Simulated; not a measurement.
# Ag2Se4Al2, PBE: a self-consistent calculation at fixed positions

Program: an electronic-structure code (development build), plane waves with its own PAW datasets. The cell matches entry 1509160 of the Crystallography Open Database, at 0.982 times its volume per atom.

## Input

Lengths are in Å, energies in eV and positions fractional. Keys for the starting density, mixing and convergence are left out.

```yaml
crystal:
  lattice:
    - [0.0, 5.920584, 0.0]
    - [5.920584, 0.0, 0.0]
    - [2.960292, 2.960292, -5.343038]
  atoms:
    - { symbol: Ag, position: [0.0, 0.0, 0.0] }
    - { symbol: Ag, position: [0.75, 0.25, 0.5] }
    - { symbol: Se, position: [0.375, 0.395, 0.75] }
    - { symbol: Se, position: [0.605, 0.125, 0.25] }
    - { symbol: Se, position: [0.875, 0.855, 0.75] }
    - { symbol: Se, position: [0.145, 0.625, 0.25] }
    - { symbol: Al, position: [0.5, 0.5, 0.0] }
    - { symbol: Al, position: [0.25, 0.75, 0.5] }
kpoints:
  mp_grid: { grid: [4, 4, 4], shift: [0.0, 0.0, 0.0] }
magnetization:
  spin_polarized: false
scf:
  occupations: { method: cold, width: 0.015 }
  lower_state_search: "off"
hamiltonian:
  pseudopotentials: { kind: paw }
  xc: pbe
basis:
  ecutwfc: 420
```

## Result

- Free energy: -38137.0619 eV per cell, -4767.1327 eV per atom (its zero depends on the PAW datasets)
- Energy extrapolated to zero smearing: -38137.0619 eV per cell
- Valence electrons: 108
- k-points at the start of the run: 13
- Spin: not polarised

Electrons near each atom are the smooth valence density's integral over a sphere (radii in Å: Ag 1.40, Se 1.40, Al 1.40). The spheres may overlap, only waves up to 11 Å⁻¹ are summed, and the values aren't ionic charges.

| Atom | Electrons |
|---|---|
| Ag 1 | 18.19 |
| Ag 2 | 18.19 |
| Se 3 | 15.21 |
| Se 4 | 15.21 |
| Se 5 | 15.21 |
| Se 6 | 15.21 |
| Al 7 | 2.23 |
| Al 8 | 2.23 |

Long-wave Fourier components of the smooth valence density, as its integral over the cell times exp(-iG·r), in electrons:

| h k l | d, Å | Re | Im |
|---|---|---|---|
| 0 1 0 | 5.179 | 12.3 | -12.3 |
| 0 1 1 | 5.179 | 12.3 | 12.3 |
| 1 0 0 | 5.179 | 12.3 | 12.3 |
| 1 0 1 | 5.179 | 12.3 | -12.3 |
| 1 1 0 | 3.295 | 28.2 | 45.8 |
| 1 1 2 | 3.295 | 28.2 | -45.8 |
| 1 -1 1 | 3.295 | 28.2 | 45.8 |
| 1 -1 -1 | 3.295 | 28.2 | -45.8 |
| 0 1 2 | 3.052 | 14.3 | -14.3 |
| 0 1 -1 | 3.052 | 14.3 | 14.3 |
| 1 0 2 | 3.052 | 14.3 | 14.3 |
| 1 0 -1 | 3.052 | 14.3 | -14.3 |
| 0 2 1 | 2.960 | -16.6 | 0.00 |
| 2 0 1 | 2.960 | -16.6 | 0.00 |

This state isn't known to be the ground state.
